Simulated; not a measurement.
# Cs2Au2Fe2, HSE06: a self-consistent calculation at fixed positions

Program: an electronic-structure code (development build), plane waves with its own PAW datasets. The cell is a known structure type with other elements put in, at an estimated volume. It was generated, and needn't be a real material.

## Input

Lengths are in Å, energies in eV and positions fractional. Keys for the starting density, mixing and convergence are left out.

```yaml
crystal:
  lattice:
    - [3.40831, 4.102815, 0.0]
    - [3.40831, -4.102815, 0.0]
    - [0.0, 0.0, -6.528352]
  atoms:
    - { symbol: Cs, position: [0.3721, 0.6279, 0.75], spin: 0.0 }
    - { symbol: Cs, position: [0.6279, 0.3721, 0.25], spin: 0.0 }
    - { symbol: Au, position: [0.0, 0.0, 0.0], spin: 0.0 }
    - { symbol: Au, position: [0.0, 0.0, 0.5], spin: 0.0 }
    - { symbol: Fe, position: [0.8036, 0.1964, 0.75], spin: 4.0 }
    - { symbol: Fe, position: [0.1964, 0.8036, 0.25], spin: -4.0 }
kpoints:
  mp_grid: { grid: [2, 2, 2], shift: [0, 0, 0] }
magnetization:
  spin_polarized: true
scf:
  occupations: { method: fermi_dirac }
hamiltonian:
  pseudopotentials: { kind: paw }
  xc: hse06
basis:
  ecutwfc: 420
```

## Result

The hybrid ran on the mesh above. Its free energy and density were then corrected to a 4×4×3 mesh, by adding the change that a PBE run showed between the two meshes.

- Free energy: -46609.1433 eV per cell, -7768.1905 eV per atom (its zero depends on the PAW datasets)
- Valence electrons: 88
- k-points at the start of the run: 6
- Spin: collinear
- Total spin moment of the cell: about 0.0 μB

Electrons near each atom are the smooth valence density's integral over a sphere (radii in Å: Cs 1.40, Au 1.40, Fe 1.40). The spheres may overlap, only waves up to 11 Å⁻¹ are summed, and the values aren't ionic charges. The spin moments are the program's own, from other spheres that don't overlap.

| Atom | Electrons | Spin moment, μB |
|---|---|---|
| Cs 1 | 6.70 | 0.00 |
| Cs 2 | 6.70 | 0.00 |
| Au 3 | 18.05 | 0.00 |
| Au 4 | 18.05 | 0.00 |
| Fe 5 | 15.55 | 3.01 |
| Fe 6 | 15.55 | -3.01 |

Long-wave Fourier components of the smooth valence density, as its integral over the cell times exp(-iG·r), in electrons:

| h k l | d, Å | Re | Im |
|---|---|---|---|
| 0 1 0 | 5.243 | 33.3 | 0.00 |
| 1 0 0 | 5.243 | 33.3 | 0.00 |
| 1 -1 0 | 4.103 | 8.33 | 0.00 |
| 0 1 1 | 4.088 | 17.8 | 0.00 |
| 0 1 -1 | 4.088 | -17.8 | 0.00 |
| 1 0 1 | 4.088 | -17.8 | 0.00 |
| 1 0 -1 | 4.088 | 17.8 | 0.00 |
| 1 -1 1 | 3.474 | -23.2 | 0.00 |
| 1 -1 -1 | 3.474 | 23.2 | 0.00 |
| 1 1 0 | 3.408 | 57.6 | 0.00 |
| 0 0 2 | 3.264 | -5.66 | 0.00 |
| 0 1 2 | 2.771 | 18.0 | 0.00 |
| 0 1 -2 | 2.771 | 18.0 | 0.00 |
| 1 0 2 | 2.771 | 18.0 | 0.00 |

This state isn't known to be the ground state.
